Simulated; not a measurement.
# BeOs, PBE: a self-consistent calculation at fixed positions

Program: an electronic-structure code (development build), plane waves with its own PAW datasets. The cell is a known structure type with other elements put in, then strained and with its atoms displaced. It was generated, and needn't be a real material.

## Input

Lengths are in Å, energies in eV and positions fractional. Keys for the starting density, mixing and convergence are left out.

```yaml
crystal:
  lattice:
    - [2.673827, 0.014738, -0.022757]
    - [0.014738, 2.60159, -0.007255]
    - [-0.022757, -0.007255, 2.626788]
  atoms:
    - { symbol: Be, position: [0.990078, 0.018964, 0.02349] }
    - { symbol: Os, position: [0.474151, 0.477177, 0.536814] }
kpoints:
  mp_grid: { grid: [7, 7, 7], shift: [0.0, 0.0, 0.0] }
magnetization:
  spin_polarized: false
scf:
  occupations: { method: fermi_dirac }
  lower_state_search: "off"
hamiltonian:
  pseudopotentials: { kind: paw }
  xc: pbe
basis:
  ecutwfc: 420
```

## Result

- Free energy: -11476.6323 eV per cell, -5738.3161 eV per atom (its zero depends on the PAW datasets)
- Energy extrapolated to zero smearing: -11476.6182 eV per cell
- Valence electrons: 18
- k-points at the start of the run: 172
- Spin: not polarised

Electrons near each atom are the smooth valence density's integral over a sphere (radii in Å: Be 1.31, Os 1.40). The spheres may overlap, only waves up to 11 Å⁻¹ are summed, and the values aren't ionic charges.

| Atom | Electrons |
|---|---|
| Be 1 | 3.64 |
| Os 2 | 15.70 |

Long-wave Fourier components of the smooth valence density, as its integral over the cell times exp(-iG·r), in electrons:

| h k l | d, Å | Re | Im |
|---|---|---|---|
| 1 0 0 | 2.673 | -7.40 | -1.28 |
| 0 0 1 | 2.627 | -7.14 | 1.74 |
| 0 1 0 | 2.601 | -7.19 | -1.19 |
| 1 0 -1 | 1.890 | 4.25 | 1.74 |
| 1 1 0 | 1.875 | 4.30 | 1.32 |
| 1 0 1 | 1.858 | 4.40 | -0.30 |
| 1 -1 0 | 1.854 | 4.39 | 0.10 |
| 0 1 -1 | 1.853 | 4.08 | 1.57 |
| 0 1 1 | 1.843 | 4.30 | -0.39 |
| 1 1 -1 | 1.538 | -2.44 | -1.42 |
| 1 -1 -1 | 1.520 | -2.66 | -0.69 |
| 1 1 1 | 1.515 | -2.71 | -0.18 |
| 1 -1 1 | 1.509 | -2.63 | 0.55 |
| 2 0 0 | 1.337 | 1.58 | 0.55 |

This state isn't known to be the ground state.
